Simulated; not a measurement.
# O8V2Yb2, PBE: a self-consistent calculation at fixed positions

Program: an electronic-structure code (development build), plane waves with its own PAW datasets. The cell matches entry 1527818 of the Crystallography Open Database, at 1.032 times its volume per atom.

## Input

Lengths are in Å, energies in eV and positions fractional. Keys for the starting density, mixing and convergence are left out.

```yaml
crystal:
  lattice:
    - [-3.556776, 3.556776, 3.147545]
    - [3.556776, -3.556776, 3.147545]
    - [3.556776, 3.556776, -3.147545]
  atoms:
    - { symbol: O, position: [0.54, 0.35, 0.19] }
    - { symbol: O, position: [0.1, 0.41, 0.31] }
    - { symbol: O, position: [0.16, 0.35, 0.81] }
    - { symbol: O, position: [0.1, 0.79, 0.69] }
    - { symbol: O, position: [0.21, 0.9, 0.31] }
    - { symbol: O, position: [0.65, 0.46, 0.81] }
    - { symbol: O, position: [0.59, 0.9, 0.69] }
    - { symbol: O, position: [0.65, 0.84, 0.19] }
    - { symbol: V, position: [0.5, 0.5, 0.0] }
    - { symbol: V, position: [0.25, 0.75, 0.5] }
    - { symbol: Yb, position: [0.0, 0.0, 0.0] }
    - { symbol: Yb, position: [0.75, 0.25, 0.5] }
kpoints:
  mp_grid: { grid: [4, 4, 4], shift: [0.5, 0.5, 0.5] }
magnetization:
  spin_polarized: false
scf:
  occupations: { method: fermi_dirac }
  lower_state_search: "off"
hamiltonian:
  pseudopotentials: { kind: paw }
  xc: pbe
basis:
  ecutwfc: 420
```

## Result

- Free energy: -37966.1531 eV per cell, -3163.8461 eV per atom (its zero depends on the PAW datasets)
- Energy extrapolated to zero smearing: -37965.8384 eV per cell
- Valence electrons: 122
- k-points at the start of the run: 11
- Spin: not polarised

Electrons near each atom are the smooth valence density's integral over a sphere (radii in Å: O 0.95, V 1.40, Yb 1.40). The spheres may overlap, only waves up to 11 Å⁻¹ are summed, and the values aren't ionic charges.

| Atom | Electrons |
|---|---|
| O 1 | 5.78 |
| O 2 | 5.78 |
| O 3 | 5.78 |
| O 4 | 5.78 |
| O 5 | 5.78 |
| O 6 | 5.78 |
| O 7 | 5.78 |
| O 8 | 5.78 |
| V 9 | 15.83 |
| V 10 | 15.83 |
| Yb 11 | 21.91 |
| Yb 12 | 21.91 |

Long-wave Fourier components of the smooth valence density, as its integral over the cell times exp(-iG·r), in electrons:

| h k l | d, Å | Re | Im |
|---|---|---|---|
| 0 1 0 | 4.714 | 6.30 | -6.30 |
| 0 1 -1 | 4.714 | 6.30 | 6.30 |
| 1 0 0 | 4.714 | 6.30 | 6.30 |
| 1 0 -1 | 4.714 | 6.30 | -6.30 |
| 1 -1 1 | 3.557 | 59.0 | 0.00 |
| 1 -1 -1 | 3.557 | 59.0 | 0.00 |
| 0 1 1 | 2.839 | 2.05 | 2.05 |
| 0 1 -2 | 2.839 | 2.05 | -2.05 |
| 1 0 1 | 2.839 | 2.05 | -2.05 |
| 1 0 -2 | 2.839 | 2.05 | 2.05 |
| 1 -2 0 | 2.839 | 2.05 | -2.05 |
| 1 -2 1 | 2.839 | 2.05 | 2.05 |
| 2 -1 0 | 2.839 | 2.05 | -2.05 |
| 2 -1 -1 | 2.839 | 2.05 | 2.05 |

This state isn't known to be the ground state.
